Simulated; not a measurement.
# C24Ag4Pt4As, r2SCAN: a self-consistent calculation at fixed positions

Program: an electronic-structure code (development build), plane waves with its own PAW datasets. The cell is a crystal's, with a point defect. It was generated, and needn't be a real material.

## Input

Lengths are in Å, energies in eV and positions fractional. Keys for the starting density, mixing and convergence are left out.

```yaml
crystal:
  lattice:
    - [-0.048456, 8.191776, 0.018271]
    - [-4.744312, -0.019568, -0.033103]
    - [-2.210372, -1.304311, 8.792313]
  atoms:
    - { symbol: C, position: [0.188913, 0.083739, 0.127501] }
    - { symbol: C, position: [0.675518, 0.568152, 0.132172] }
    - { symbol: C, position: [0.321278, 0.429667, 0.873878] }
    - { symbol: C, position: [0.822489, 0.925703, 0.873493] }
    - { symbol: Ag, position: [0.992962, 0.99221, 0.998318] }
    - { symbol: Ag, position: [0.498931, 0.507765, 0.990454] }
    - { symbol: Ag, position: [0.257554, 0.251963, 0.497393] }
    - { symbol: Ag, position: [0.754783, 0.747083, 0.501908] }
    - { symbol: C, position: [0.354507, 0.593935, 0.114072] }
    - { symbol: C, position: [0.84891, 0.072117, 0.12379] }
    - { symbol: C, position: [0.136084, 0.901438, 0.876583] }
    - { symbol: C, position: [0.640699, 0.39829, 0.87446] }
    - { symbol: C, position: [0.241875, 0.623196, 0.373415] }
    - { symbol: C, position: [0.723903, 0.126638, 0.37075] }
    - { symbol: C, position: [0.262103, 0.872072, 0.623391] }
    - { symbol: C, position: [0.759464, 0.391335, 0.630323] }
    - { symbol: C, position: [0.500486, 0.10084, 0.129237] }
    - { symbol: C, position: [0.010397, 0.587679, 0.123775] }
    - { symbol: C, position: [0.004281, 0.418331, 0.867773] }
    - { symbol: C, position: [0.496101, 0.931516, 0.871938] }
    - { symbol: C, position: [0.042442, 0.166134, 0.37154] }
    - { symbol: C, position: [0.547688, 0.65434, 0.36895] }
    - { symbol: C, position: [0.4561, 0.340278, 0.635923] }
    - { symbol: C, position: [0.966001, 0.855304, 0.624545] }
    - { symbol: C, position: [0.367958, 0.102318, 0.374168] }
    - { symbol: C, position: [0.878638, 0.620776, 0.376156] }
    - { symbol: C, position: [0.111137, 0.372474, 0.631403] }
    - { symbol: C, position: [0.620375, 0.871582, 0.633358] }
    - { symbol: Pt, position: [0.364768, 0.860618, 0.249131] }
    - { symbol: Pt, position: [0.87495, 0.337028, 0.25402] }
    - { symbol: Pt, position: [0.139571, 0.634596, 0.747418] }
    - { symbol: Pt, position: [0.625671, 0.140978, 0.753118] }
    - { symbol: As, position: [0.320281, 0.193109, 0.768353] }
kpoints:
  mp_grid: { grid: [3, 4, 2], shift: [0.0, 0.0, 0.0] }
magnetization:
  spin_polarized: false
scf:
  occupations: { method: fermi_dirac }
  lower_state_search: "off"
hamiltonian:
  pseudopotentials: { kind: paw }
  xc: r2scan
basis:
  ecutwfc: 500
```

## Result

- Free energy: -91335.5472 eV per cell, -2767.7439 eV per atom (its zero depends on the PAW datasets)
- Energy extrapolated to zero smearing: -91335.2855 eV per cell
- Valence electrons: 259
- k-points at the start of the run: 14
- Spin: not polarised

Electrons near each atom are the smooth valence density's integral over a sphere (radii in Å: C 1.06, Ag 1.40, Pt 1.40, As 1.40). The spheres may overlap, only waves up to 11 Å⁻¹ are summed, and the values aren't ionic charges.

| Atom | Electrons |
|---|---|
| C 1 | 3.71 |
| C 2 | 3.60 |
| C 3 | 4.66 |
| C 4 | 3.83 |
| Ag 5 | 19.93 |
| Ag 6 | 20.03 |
| Ag 7 | 19.88 |
| Ag 8 | 19.79 |
| C 9 | 3.69 |
| C 10 | 3.74 |
| C 11 | 3.89 |
| C 12 | 3.92 |
| C 13 | 3.89 |
| C 14 | 3.71 |
| C 15 | 3.98 |
| C 16 | 3.80 |
| C 17 | 3.62 |
| C 18 | 3.55 |
| C 19 | 3.67 |
| C 20 | 4.19 |
| C 21 | 3.98 |
| C 22 | 3.62 |
| C 23 | 4.35 |
| C 24 | 3.65 |
| C 25 | 3.96 |
| C 26 | 3.71 |
| C 27 | 3.99 |
| C 28 | 3.72 |
| Pt 29 | 19.05 |
| Pt 30 | 18.79 |
| Pt 31 | 19.28 |
| Pt 32 | 19.30 |
| As 33 | 16.29 |

Long-wave Fourier components of the smooth valence density, as its integral over the cell times exp(-iG·r), in electrons:

| h k l | d, Å | Re | Im |
|---|---|---|---|
| 0 0 1 | 8.810 | 1.85 | 15.7 |
| 1 0 0 | 8.107 | -6.98 | -14.3 |
| 1 0 -1 | 6.444 | -13.4 | 6.86 |
| 1 0 1 | 5.581 | 10.1 | -8.51 |
| 0 1 0 | 4.608 | 5.00 | -11.7 |
| 0 1 1 | 4.552 | 11.7 | 0.86 |
| 0 0 2 | 4.405 | -8.05 | 5.80 |
| 1 0 -2 | 4.127 | 3.61 | 14.2 |
| 1 1 0 | 4.069 | -2.93 | 3.84 |
| 2 0 0 | 4.054 | -10.9 | 11.8 |
| 1 -1 -1 | 4.037 | -12.2 | -7.51 |
| 1 -1 0 | 3.946 | 14.2 | -6.83 |
| 1 1 1 | 3.905 | 2.68 | -9.60 |
| 2 0 -1 | 3.901 | 12.3 | 5.81 |

This state isn't known to be the ground state.
